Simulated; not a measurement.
# YIF3, r2SCAN: a self-consistent calculation at fixed positions

Program: an electronic-structure code (development build), plane waves with its own PAW datasets. The cell is a known structure type with other elements put in, at an estimated volume. It was generated, and needn't be a real material.

## Input

Lengths are in Å, energies in eV and positions fractional. Keys for the starting density, mixing and convergence are left out.

```yaml
crystal:
  lattice:
    - [4.58602, 0.0, 0.0]
    - [0.0, 4.58602, 0.0]
    - [0.0, 0.0, 4.58602]
  atoms:
    - { symbol: "Y", position: [0.0, 0.0, 0.0] }
    - { symbol: I, position: [0.5, 0.5, 0.5] }
    - { symbol: F, position: [0.5, 0.0, 0.0] }
    - { symbol: F, position: [0.0, 0.5, 0.0] }
    - { symbol: F, position: [0.0, 0.0, 0.5] }
kpoints:
  mp_grid: { grid: [4, 4, 4], shift: [0.5, 0.5, 0.5] }
magnetization:
  spin_polarized: false
scf:
  occupations: { method: fermi_dirac, width: 0.0132 }
  lower_state_search: "off"
hamiltonian:
  pseudopotentials: { kind: paw }
  xc: r2scan
basis:
  ecutwfc: 500
```

## Result

- Free energy: -13823.8072 eV per cell, -2764.7614 eV per atom (its zero depends on the PAW datasets)
- Energy extrapolated to zero smearing: -13823.8026 eV per cell
- Valence electrons: 49
- k-points at the start of the run: 4
- Spin: not polarised

Electrons near each atom are the smooth valence density's integral over a sphere (radii in Å: Y 1.40, I 1.40, F 0.96). The spheres may overlap, only waves up to 11 Å⁻¹ are summed, and the values aren't ionic charges.

| Atom | Electrons |
|---|---|
| Y 1 | 8.64 |
| I 2 | 14.96 |
| F 3 | 6.73 |
| F 4 | 6.73 |
| F 5 | 6.73 |

Long-wave Fourier components of the smooth valence density, as its integral over the cell times exp(-iG·r), in electrons:

| h k l | d, Å | Re | Im |
|---|---|---|---|
| 0 0 1 | 4.586 | 0.44 | 0.00 |
| 0 1 0 | 4.586 | 0.44 | 0.00 |
| 1 0 0 | 4.586 | 0.44 | 0.00 |
| 0 1 1 | 3.243 | 10.6 | 0.00 |
| 0 1 -1 | 3.243 | 10.6 | 0.00 |
| 1 0 1 | 3.243 | 10.6 | 0.00 |
| 1 0 -1 | 3.243 | 10.6 | 0.00 |
| 1 1 0 | 3.243 | 10.6 | 0.00 |
| 1 -1 0 | 3.243 | 10.6 | 0.00 |
| 1 1 1 | 2.648 | -19.8 | 0.00 |
| 1 1 -1 | 2.648 | -19.8 | 0.00 |
| 1 -1 1 | 2.648 | -19.8 | 0.00 |
| 1 -1 -1 | 2.648 | -19.8 | 0.00 |
| 0 0 2 | 2.293 | 25.2 | 0.00 |

This state isn't known to be the ground state.
